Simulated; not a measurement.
# Pb2Cs2Cd2Se6, r2SCAN: a self-consistent calculation at fixed positions

Program: an electronic-structure code (development build), plane waves with its own PAW datasets. The cell is a crystal's, with a point defect. It was generated, and needn't be a real material.

## Input

Lengths are in Å, energies in eV and positions fractional. Keys for the starting density, mixing and convergence are left out.

```yaml
crystal:
  lattice:
    - [4.420812, 0.006674, -0.017204]
    - [2.198343, -7.905233, 0.066164]
    - [0.044823, 0.10776, -11.657956]
  atoms:
    - { symbol: Pb, position: [0.984889, 0.021736, 0.01006] }
    - { symbol: Pb, position: [0.028979, 0.011621, 0.502534] }
    - { symbol: Cs, position: [0.741876, 0.517474, 0.765765] }
    - { symbol: Cs, position: [0.28667, 0.478753, 0.241813] }
    - { symbol: Cd, position: [0.439949, 0.070707, 0.763661] }
    - { symbol: Se, position: [0.503414, 0.932332, 0.244762] }
    - { symbol: Se, position: [0.088398, 0.878513, 0.751822] }
    - { symbol: Se, position: [0.951312, 0.132611, 0.236933] }
    - { symbol: Se, position: [0.414372, 0.231303, 0.939763] }
    - { symbol: Se, position: [0.585382, 0.731497, 0.432484] }
    - { symbol: Se, position: [0.652138, 0.753586, 0.044019] }
    - { symbol: Cd, position: [0.370777, 0.229416, 0.549879] }
kpoints:
  mp_grid: { grid: [4, 3, 2], shift: [0.5, 0.0, 0.0] }
magnetization:
  spin_polarized: false
scf:
  occupations: { method: fermi_dirac }
  lower_state_search: "off"
hamiltonian:
  pseudopotentials: { kind: paw }
  xc: r2scan
basis:
  ecutwfc: 500
```

## Result

- Free energy: -84622.9453 eV per cell, -7051.9121 eV per atom (its zero depends on the PAW datasets)
- Energy extrapolated to zero smearing: -84622.8605 eV per cell
- Valence electrons: 182
- k-points at the start of the run: 12
- Spin: not polarised

Electrons near each atom are the smooth valence density's integral over a sphere (radii in Å: Pb 1.40, Cs 1.40, Cd 1.40, Se 1.40). The spheres may overlap, only waves up to 11 Å⁻¹ are summed, and the values aren't ionic charges.

| Atom | Electrons |
|---|---|
| Pb 1 | 11.95 |
| Pb 2 | 11.93 |
| Cs 3 | 6.69 |
| Cs 4 | 6.67 |
| Cd 5 | 18.87 |
| Se 6 | 14.76 |
| Se 7 | 15.03 |
| Se 8 | 14.97 |
| Se 9 | 15.14 |
| Se 10 | 14.84 |
| Se 11 | 14.88 |
| Cd 12 | 18.76 |

Long-wave Fourier components of the smooth valence density, as its integral over the cell times exp(-iG·r), in electrons:

| h k l | d, Å | Re | Im |
|---|---|---|---|
| 0 0 1 | 11.656 | 1.74 | 4.26 |
| 0 1 0 | 7.907 | 64.3 | -8.69 |
| 0 1 -1 | 6.601 | -9.19 | -3.01 |
| 0 1 1 | 6.488 | 14.8 | 7.71 |
| 0 0 2 | 5.828 | -3.28 | 1.58 |
| 0 1 -2 | 4.734 | -8.14 | 0.43 |
| 0 1 2 | 4.650 | -16.2 | -5.83 |
| 1 0 0 | 4.261 | -27.2 | -10.5 |
| 1 1 0 | 4.254 | -21.3 | -10.1 |
| 1 0 1 | 4.018 | 21.4 | 7.58 |
| 1 1 1 | 3.999 | -20.1 | 0.17 |
| 1 1 -1 | 3.993 | 18.1 | 11.0 |
| 1 0 -1 | 3.986 | -16.5 | 15.0 |
| 0 2 0 | 3.954 | -7.94 | -15.7 |

This state isn't known to be the ground state.
